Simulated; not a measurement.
# Ge8Se4, r2SCAN: a self-consistent calculation at fixed positions

Program: an electronic-structure code (development build), plane waves with its own PAW datasets. The cell is a known structure type with other elements put in, at an estimated volume. It was generated, and needn't be a real material.

## Input

Lengths are in Å, energies in eV and positions fractional. Keys for the starting density, mixing and convergence are left out.

```yaml
crystal:
  lattice:
    - [2.921312, 0.0, 6.944177]
    - [0.0, 4.176799, 0.0]
    - [-7.632214, 0.0, 0.0]
  atoms:
    - { symbol: Ge, position: [0.3714, 0.1496, 0.3524] }
    - { symbol: Ge, position: [0.1286, 0.6496, 0.1476] }
    - { symbol: Ge, position: [0.6286, 0.8504, 0.6476] }
    - { symbol: Ge, position: [0.8714, 0.3504, 0.8524] }
    - { symbol: Ge, position: [0.9967, 0.8404, 0.664] }
    - { symbol: Ge, position: [0.5033, 0.3404, 0.836] }
    - { symbol: Ge, position: [0.0033, 0.1596, 0.336] }
    - { symbol: Ge, position: [0.4967, 0.6596, 0.164] }
    - { symbol: Se, position: [0.2425, 0.1601, 0.9713] }
    - { symbol: Se, position: [0.2575, 0.6601, 0.5287] }
    - { symbol: Se, position: [0.7575, 0.8399, 0.0287] }
    - { symbol: Se, position: [0.7425, 0.3399, 0.4713] }
kpoints:
  mp_grid: { grid: [3, 4, 3], shift: [0.5, 0.5, 0.5] }
magnetization:
  spin_polarized: false
scf:
  occupations: { method: fermi_dirac }
  lower_state_search: "off"
hamiltonian:
  pseudopotentials: { kind: paw }
  xc: r2scan
total_charge: -1
basis:
  ecutwfc: 500
```

## Result

- Free energy: -56316.4993 eV per cell, -4693.0416 eV per atom (its zero depends on the PAW datasets)
- Energy extrapolated to zero smearing: -56316.4277 eV per cell
- Valence electrons: 177
- k-points at the start of the run: 10
- Spin: not polarised

Electrons near each atom are the smooth valence density's integral over a sphere (radii in Å: Ge 1.40, Se 1.40). The spheres may overlap, only waves up to 11 Å⁻¹ are summed, and the values aren't ionic charges.

| Atom | Electrons |
|---|---|
| Ge 1 | 13.00 |
| Ge 2 | 13.00 |
| Ge 3 | 13.00 |
| Ge 4 | 13.00 |
| Ge 5 | 12.85 |
| Ge 6 | 12.85 |
| Ge 7 | 12.85 |
| Ge 8 | 12.85 |
| Se 9 | 15.17 |
| Se 10 | 15.17 |
| Se 11 | 15.17 |
| Se 12 | 15.17 |

Long-wave Fourier components of the smooth valence density, as its integral over the cell times exp(-iG·r), in electrons:

| h k l | d, Å | Re | Im |
|---|---|---|---|
| 1 0 -1 | 6.316 | 17.4 | 0.00 |
| 1 0 1 | 4.195 | -19.8 | 0.00 |
| 0 1 1 | 3.591 | -1.33 | 0.00 |
| 0 1 -1 | 3.591 | -1.33 | 0.00 |
| 1 1 0 | 3.579 | 6.65 | 0.00 |
| 1 -1 0 | 3.579 | 6.65 | 0.00 |
| 0 0 2 | 3.518 | 13.1 | 0.00 |
| 1 1 -1 | 3.484 | -13.2 | 0.00 |
| 1 -1 -1 | 3.484 | 13.2 | 0.00 |
| 2 0 0 | 3.472 | -7.51 | 0.00 |
| 2 0 -2 | 3.158 | -24.8 | 0.00 |
| 1 1 1 | 2.960 | -32.4 | 0.00 |
| 1 -1 1 | 2.960 | 32.4 | 0.00 |
| 1 1 -2 | 2.805 | -27.5 | 0.00 |

This state isn't known to be the ground state.
